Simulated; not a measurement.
# Re4As6Br2, r2SCAN: a self-consistent calculation at fixed positions

Program: an electronic-structure code (development build), plane waves with its own PAW datasets. The cell is a known structure type with other elements put in, at an estimated volume. It was generated, and needn't be a real material.

## Input

Lengths are in Å, energies in eV and positions fractional. Keys for the starting density, mixing and convergence are left out.

```yaml
crystal:
  lattice:
    - [3.922865, 4.454057, 0.0]
    - [3.922865, -4.454057, 0.0]
    - [1.481864, 0.0, -7.416014]
  atoms:
    - { symbol: Re, position: [0.153, 0.847, 0.0] }
    - { symbol: Re, position: [0.847, 0.153, 0.5] }
    - { symbol: Re, position: [0.644, 0.36, 0.914] }
    - { symbol: Re, position: [0.36, 0.644, 0.414] }
    - { symbol: As, position: [0.168, 0.074, 0.683] }
    - { symbol: As, position: [0.074, 0.168, 0.183] }
    - { symbol: As, position: [0.032, 0.452, 0.961] }
    - { symbol: As, position: [0.452, 0.032, 0.461] }
    - { symbol: As, position: [0.417, 0.323, 0.243] }
    - { symbol: As, position: [0.323, 0.417, 0.743] }
    - { symbol: Br, position: [0.623, 0.883, 0.96] }
    - { symbol: Br, position: [0.883, 0.623, 0.46] }
kpoints:
  mp_grid: { grid: [3, 3, 3], shift: [0.0, 0.0, 0.5] }
magnetization:
  spin_polarized: false
scf:
  occupations: { method: methfessel_paxton, width: 0.1111 }
  lower_state_search: "off"
hamiltonian:
  pseudopotentials: { kind: paw }
  xc: r2scan
basis:
  ecutwfc: 500
```

## Result

- Free energy: -78283.3280 eV per cell, -6523.6107 eV per atom (its zero depends on the PAW datasets)
- Energy extrapolated to zero smearing: -78283.3288 eV per cell
- Valence electrons: 164
- k-points at the start of the run: 10
- Spin: not polarised

Electrons near each atom are the smooth valence density's integral over a sphere (radii in Å: Re 1.40, As 1.40, Br 1.40). The spheres may overlap, only waves up to 11 Å⁻¹ are summed, and the values aren't ionic charges.

| Atom | Electrons |
|---|---|
| Re 1 | 13.46 |
| Re 2 | 13.46 |
| Re 3 | 13.50 |
| Re 4 | 13.50 |
| As 5 | 14.49 |
| As 6 | 14.49 |
| As 7 | 14.70 |
| As 8 | 14.70 |
| As 9 | 14.51 |
| As 10 | 14.51 |
| Br 11 | 6.01 |
| Br 12 | 6.01 |

Long-wave Fourier components of the smooth valence density, as its integral over the cell times exp(-iG·r), in electrons:

| h k l | d, Å | Re | Im |
|---|---|---|---|
| 0 1 0 | 5.823 | 0.09 | -34.7 |
| 1 0 0 | 5.823 | 0.09 | -34.7 |
| 0 1 1 | 4.950 | -19.0 | -5.16 |
| 1 0 1 | 4.950 | 19.0 | 5.16 |
| 1 -1 0 | 4.454 | 6.10 | 0.00 |
| 0 1 -1 | 4.282 | -17.9 | 4.58 |
| 1 0 -1 | 4.282 | 17.9 | -4.58 |
| 1 1 0 | 3.847 | 9.76 | -2.49 |
| 1 -1 1 | 3.818 | 4.50 | -13.2 |
| 1 -1 -1 | 3.818 | -4.50 | -13.2 |
| 0 0 2 | 3.708 | 18.3 | 13.0 |
| 0 1 2 | 3.362 | -2.26 | 3.96 |
| 1 0 2 | 3.362 | -2.26 | 3.96 |
| 1 1 2 | 2.977 | -9.62 | -6.58 |

This state isn't known to be the ground state.
